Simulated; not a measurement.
# Pr2O4, PBE +U: a self-consistent calculation at fixed positions

Program: an electronic-structure code (development build), plane waves with its own PAW datasets. The cell is a known structure type with other elements put in, at an estimated volume. It was generated, and needn't be a real material.

## Input

Lengths are in Å, energies in eV and positions fractional. Keys for the starting density, mixing and convergence are left out.

```yaml
crystal:
  lattice:
    - [2.65174649, 2.65174649, 0.0]
    - [-2.65174649, 2.65174649, 0.0]
    - [0.0, 0.0, 5.30349298]
  atoms:
    - { symbol: Pr, position: [0.0, 0.0, 0.0], spin: 1.0 }
    - { symbol: Pr, position: [0.5, 0.5, 0.5], spin: 1.0 }
    - { symbol: O, position: [0.5, 0.0, 0.25] }
    - { symbol: O, position: [0.0, 0.5, 0.75] }
    - { symbol: O, position: [0.5, 0.0, 0.75] }
    - { symbol: O, position: [0.0, 0.5, 0.25] }
kpoints:
  mp_grid: { grid: [5, 5, 4], shift: [0.5, 0.5, 0.5] }
magnetization:
  spin_polarized: true
scf:
  occupations: { method: fermi_dirac, width: 0.0475 }
hamiltonian:
  pseudopotentials: { kind: paw }
  xc: pbe
  hubbard:
    projectors: all-electron-ortho-atomic
    sites: [{ species: Pr, l: f, u_eff: 3.73 }]
basis:
  ecutwfc: 420
```

## Result

- Free energy: -16144.6300 eV per cell, -2690.7717 eV per atom (its zero depends on the PAW datasets)
- Energy extrapolated to zero smearing: -16144.6300 eV per cell
- Valence electrons: 50
- k-points at the start of the run: 50 (the crystal's symmetry wasn't imposed)
- Spin: collinear
- Total spin moment of the cell: about 2.0 μB

Electrons near each atom are the smooth valence density's integral over a sphere (radii in Å: Pr 1.40, O 0.95). The spheres may overlap, only waves up to 11 Å⁻¹ are summed, and the values aren't ionic charges. The spin moments are the program's own, from other spheres that don't overlap.

| Atom | Electrons | Spin moment, μB |
|---|---|---|
| Pr 1 | 10.60 | 1.04 |
| Pr 2 | 10.60 | 1.04 |
| O 3 | 5.74 | -0.05 |
| O 4 | 5.74 | -0.05 |
| O 5 | 5.74 | -0.05 |
| O 6 | 5.74 | -0.05 |

Long-wave Fourier components of the smooth valence density, as its integral over the cell times exp(-iG·r), in electrons:

| h k l | d, Å | Re | Im |
|---|---|---|---|
| 0 1 1 | 3.062 | 11.4 | 0.00 |
| 0 1 -1 | 3.062 | 11.4 | 0.00 |
| 1 0 1 | 3.062 | 11.4 | 0.00 |
| 1 0 -1 | 3.062 | 11.4 | 0.00 |
| 0 0 2 | 2.652 | -7.64 | 0.00 |
| 1 1 0 | 2.652 | -7.66 | 0.00 |
| 1 -1 0 | 2.652 | -7.66 | 0.00 |
| 0 2 0 | 1.875 | 14.7 | 0.00 |
| 1 1 2 | 1.875 | 14.6 | 0.00 |
| 1 1 -2 | 1.875 | 14.6 | 0.00 |
| 1 -1 2 | 1.875 | 14.6 | 0.00 |
| 1 -1 -2 | 1.875 | 14.6 | 0.00 |
| 2 0 0 | 1.875 | 14.7 | 0.00 |
| 1 2 0 | 1.677 | -0.04 | 0.00 |

This state isn't known to be the ground state. An open f shell has many self-consistent states, and a run often ends in a higher one.
